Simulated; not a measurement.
# Se6B2Sr2, r2SCAN: a self-consistent calculation at fixed positions

Program: an electronic-structure code (development build), plane waves with its own PAW datasets. The cell is a known structure type with other elements put in, then strained and with its atoms displaced. It was generated, and needn't be a real material.

## Input

Lengths are in Å, energies in eV and positions fractional. Keys for the starting density, mixing and convergence are left out.

```yaml
crystal:
  lattice:
    - [-2.880624, -9.0e-06, 6.506727]
    - [6.240457, 3.0e-05, -7.0e-06]
    - [1.679946, 6.127544, 3.253365]
  atoms:
    - { symbol: Se, position: [0.081081, 0.099844, 0.882595] }
    - { symbol: Se, position: [0.966432, 0.485497, 0.118142] }
    - { symbol: B, position: [0.717463, 0.806054, 0.057405] }
    - { symbol: B, position: [0.778585, 0.38443, 0.950385] }
    - { symbol: Se, position: [0.520741, 0.954758, 0.091702] }
    - { symbol: Se, position: [0.615416, 0.559225, 0.901454] }
    - { symbol: Se, position: [0.691746, 0.570404, 0.345986] }
    - { symbol: Se, position: [0.01637, 0.378933, 0.66131] }
    - { symbol: Sr, position: [0.102377, 0.061578, 0.389861] }
    - { symbol: Sr, position: [0.467362, 0.932384, 0.651153] }
kpoints:
  mp_grid: { grid: [3, 4, 3], shift: [0.5, 0.5, 0.5] }
magnetization:
  spin_polarized: false
scf:
  occupations: { method: fermi_dirac }
  lower_state_search: "off"
hamiltonian:
  pseudopotentials: { kind: paw }
  xc: r2scan
basis:
  ecutwfc: 500
```

## Result

- Free energy: -40297.8850 eV per cell, -4029.7885 eV per atom (its zero depends on the PAW datasets)
- Energy extrapolated to zero smearing: -40297.7918 eV per cell
- Valence electrons: 122
- k-points at the start of the run: 18
- Spin: not polarised

Electrons near each atom are the smooth valence density's integral over a sphere (radii in Å: Se 1.40, B 1.15, Sr 1.40). The spheres may overlap, only waves up to 11 Å⁻¹ are summed, and the values aren't ionic charges.

| Atom | Electrons |
|---|---|
| Se 1 | 15.12 |
| Se 2 | 15.15 |
| B 3 | 2.88 |
| B 4 | 2.81 |
| Se 5 | 15.26 |
| Se 6 | 15.31 |
| Se 7 | 15.11 |
| Se 8 | 15.11 |
| Sr 9 | 7.92 |
| Sr 10 | 7.92 |

Long-wave Fourier components of the smooth valence density, as its integral over the cell times exp(-iG·r), in electrons:

| h k l | d, Å | Re | Im |
|---|---|---|---|
| 0 0 1 | 6.128 | 23.4 | 2.04 |
| 1 0 1 | 5.747 | 6.89 | 15.3 |
| 1 0 0 | 5.747 | 9.23 | 17.7 |
| 1 -1 0 | 5.545 | 1.42 | 1.35 |
| 0 1 1 | 5.173 | 15.4 | 7.23 |
| 0 1 0 | 5.173 | -12.6 | -3.15 |
| 1 -1 -1 | 4.111 | 11.5 | -5.40 |
| 1 -1 1 | 4.111 | -15.5 | 6.99 |
| 1 1 1 | 3.624 | 1.60 | 3.07 |
| 1 0 2 | 3.460 | -13.9 | -2.51 |
| 1 0 -1 | 3.460 | -15.9 | -1.67 |
| 2 -1 0 | 3.366 | 10.1 | 12.1 |
| 2 -1 1 | 3.366 | -10.9 | -11.6 |
| 0 1 2 | 3.322 | 5.11 | 0.35 |

This state isn't known to be the ground state.
